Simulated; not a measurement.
# O10Hg2Na2Ge2, r2SCAN: a self-consistent calculation at fixed positions

Program: an electronic-structure code (development build), plane waves with its own PAW datasets. The cell is a known structure type with other elements put in, then strained and with its atoms displaced. It was generated, and needn't be a real material.

## Input

Lengths are in Å, energies in eV and positions fractional. Keys for the starting density, mixing and convergence are left out.

```yaml
crystal:
  lattice:
    - [3.44297, 4.438735, 0.075305]
    - [3.426286, -4.426126, -0.005178]
    - [3.009508, -0.053744, -6.390625]
  atoms:
    - { symbol: O, position: [0.071676, 0.914603, 0.253889] }
    - { symbol: O, position: [0.93549, 0.088191, 0.74003] }
    - { symbol: O, position: [0.65005, 0.768136, 0.573452] }
    - { symbol: O, position: [0.251785, 0.390406, 0.921248] }
    - { symbol: O, position: [0.392194, 0.250343, 0.410672] }
    - { symbol: O, position: [0.761067, 0.642463, 0.062713] }
    - { symbol: Hg, position: [0.023473, 0.992635, 0.99686] }
    - { symbol: Hg, position: [0.998744, 0.997509, 0.498634] }
    - { symbol: Na, position: [0.342322, 0.653044, 0.248515] }
    - { symbol: Na, position: [0.652658, 0.32489, 0.771767] }
    - { symbol: Ge, position: [0.321244, 0.701845, 0.734653] }
    - { symbol: Ge, position: [0.660162, 0.295239, 0.259996] }
    - { symbol: O, position: [0.301611, 0.917547, 0.873672] }
    - { symbol: O, position: [0.107638, 0.683789, 0.620987] }
    - { symbol: O, position: [0.66672, 0.098937, 0.122617] }
    - { symbol: O, position: [0.903953, 0.331656, 0.372726] }
kpoints:
  mp_grid: { grid: [4, 4, 3], shift: [0.0, 0.5, 0.5] }
magnetization:
  spin_polarized: false
scf:
  occupations: { method: fermi_dirac }
  lower_state_search: "off"
hamiltonian:
  pseudopotentials: { kind: paw }
  xc: r2scan
basis:
  ecutwfc: 500
```

## Result

- Free energy: -44906.9281 eV per cell, -2806.6830 eV per atom (its zero depends on the PAW datasets)
- Energy extrapolated to zero smearing: -44906.8054 eV per cell
- Valence electrons: 146
- k-points at the start of the run: 24
- Spin: not polarised

Electrons near each atom are the smooth valence density's integral over a sphere (radii in Å: O 0.95, Hg 1.40, Na 1.40, Ge 1.40). The spheres may overlap, only waves up to 11 Å⁻¹ are summed, and the values aren't ionic charges.

| Atom | Electrons |
|---|---|
| O 1 | 5.81 |
| O 2 | 5.72 |
| O 3 | 5.77 |
| O 4 | 5.71 |
| O 5 | 5.97 |
| O 6 | 5.66 |
| Hg 7 | 19.62 |
| Hg 8 | 19.51 |
| Na 9 | 8.35 |
| Na 10 | 8.36 |
| Ge 11 | 15.40 |
| Ge 12 | 15.97 |
| O 13 | 5.90 |
| O 14 | 5.90 |
| O 15 | 5.78 |
| O 16 | 5.72 |

Long-wave Fourier components of the smooth valence density, as its integral over the cell times exp(-iG·r), in electrons:

| h k l | d, Å | Re | Im |
|---|---|---|---|
| 0 0 1 | 6.420 | -0.93 | -0.01 |
| 1 0 0 | 5.132 | 19.6 | -3.06 |
| 0 1 0 | 5.078 | 24.4 | 0.76 |
| 0 1 1 | 4.903 | -14.1 | 0.44 |
| 1 0 1 | 4.875 | 12.2 | 0.27 |
| 1 -1 0 | 4.432 | 10.9 | -5.14 |
| 1 -1 -1 | 3.679 | 10.7 | -3.54 |
| 1 -1 1 | 3.616 | -8.84 | -4.17 |
| 1 0 -1 | 3.484 | -16.0 | -3.81 |
| 0 1 -1 | 3.441 | 15.9 | -1.62 |
| 1 1 1 | 3.425 | 3.59 | -0.80 |
| 0 1 2 | 3.280 | 47.8 | 1.50 |
| 1 0 2 | 3.249 | 43.2 | 0.08 |
| 0 0 2 | 3.210 | -5.45 | 2.59 |

This state isn't known to be the ground state.
